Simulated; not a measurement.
# Mo4P4, r2SCAN: a self-consistent calculation at fixed positions

Program: an electronic-structure code (development build), plane waves with its own PAW datasets. The cell is a slab in vacuum. It was generated, and needn't be a real material.

## Input

Lengths are in Å, energies in eV and positions fractional. Keys for the starting density, mixing and convergence are left out.

```yaml
crystal:
  lattice:
    - [6.464082, 0.0, 0.0]
    - [0.019201, -6.235722, 0.0]
    - [0.0, 0.0, 19.3421593]
  atoms:
    - { symbol: Mo, position: [0.124659, 0.144826, 0.47148714] }
    - { symbol: Mo, position: [0.232829, 0.864079, 0.56054545] }
    - { symbol: Mo, position: [0.591786, 0.660842, 0.48487489] }
    - { symbol: Mo, position: [0.709456, 0.372983, 0.54986208] }
    - { symbol: P, position: [0.252743, 0.636669, 0.4474577] }
    - { symbol: P, position: [0.791612, 0.37856, 0.43945456] }
    - { symbol: P, position: [0.452134, 0.146845, 0.50885181] }
    - { symbol: P, position: [0.904816, 0.866252, 0.52956661] }
kpoints:
  mp_grid: { grid: [3, 3, 1], shift: [0.5, 0.0, 0.0] }
magnetization:
  spin_polarized: false
scf:
  occupations: { method: methfessel_paxton, width: 0.0185 }
  lower_state_search: "off"
hamiltonian:
  pseudopotentials: { kind: paw }
  xc: r2scan
efield:
  axis: 3
  dipole_correction: true
basis:
  ecutwfc: 500
```

## Result

- Free energy: -22897.5629 eV per cell, -2862.1954 eV per atom (its zero depends on the PAW datasets)
- Energy extrapolated to zero smearing: -22897.5629 eV per cell
- Valence electrons: 76
- k-points at the start of the run: 5
- Spin: not polarised

Electrons near each atom are the smooth valence density's integral over a sphere (radii in Å: Mo 1.40, P 1.39). The spheres may overlap, only waves up to 11 Å⁻¹ are summed, and the values aren't ionic charges.

| Atom | Electrons |
|---|---|
| Mo 1 | 12.60 |
| Mo 2 | 12.76 |
| Mo 3 | 12.90 |
| Mo 4 | 12.96 |
| P 5 | 4.39 |
| P 6 | 4.74 |
| P 7 | 4.90 |
| P 8 | 4.74 |

Long-wave Fourier components of the smooth valence density, as its integral over the cell times exp(-iG·r), in electrons:

| h k l | d, Å | Re | Im |
|---|---|---|---|
| 0 0 1 | 19.342 | -71.9 | 3.29 |
| 0 0 2 | 9.671 | 60.9 | -5.82 |
| 1 0 0 | 6.464 | -2.95 | -1.33 |
| 0 0 3 | 6.447 | -45.7 | 7.06 |
| 0 1 0 | 6.236 | 0.07 | 1.30 |
| 1 0 1 | 6.131 | 2.80 | 0.09 |
| 1 0 -1 | 6.131 | 3.31 | 1.99 |
| 0 1 1 | 5.935 | -1.86 | 1.07 |
| 0 1 -1 | 5.935 | 1.63 | -3.32 |
| 1 0 2 | 5.374 | -2.60 | 1.49 |
| 1 0 -2 | 5.374 | -4.05 | -1.98 |
| 0 1 2 | 5.241 | 3.23 | -3.01 |
| 0 1 -2 | 5.241 | -2.82 | 4.33 |
| 0 0 4 | 4.835 | 29.5 | -6.78 |

This state isn't known to be the ground state.
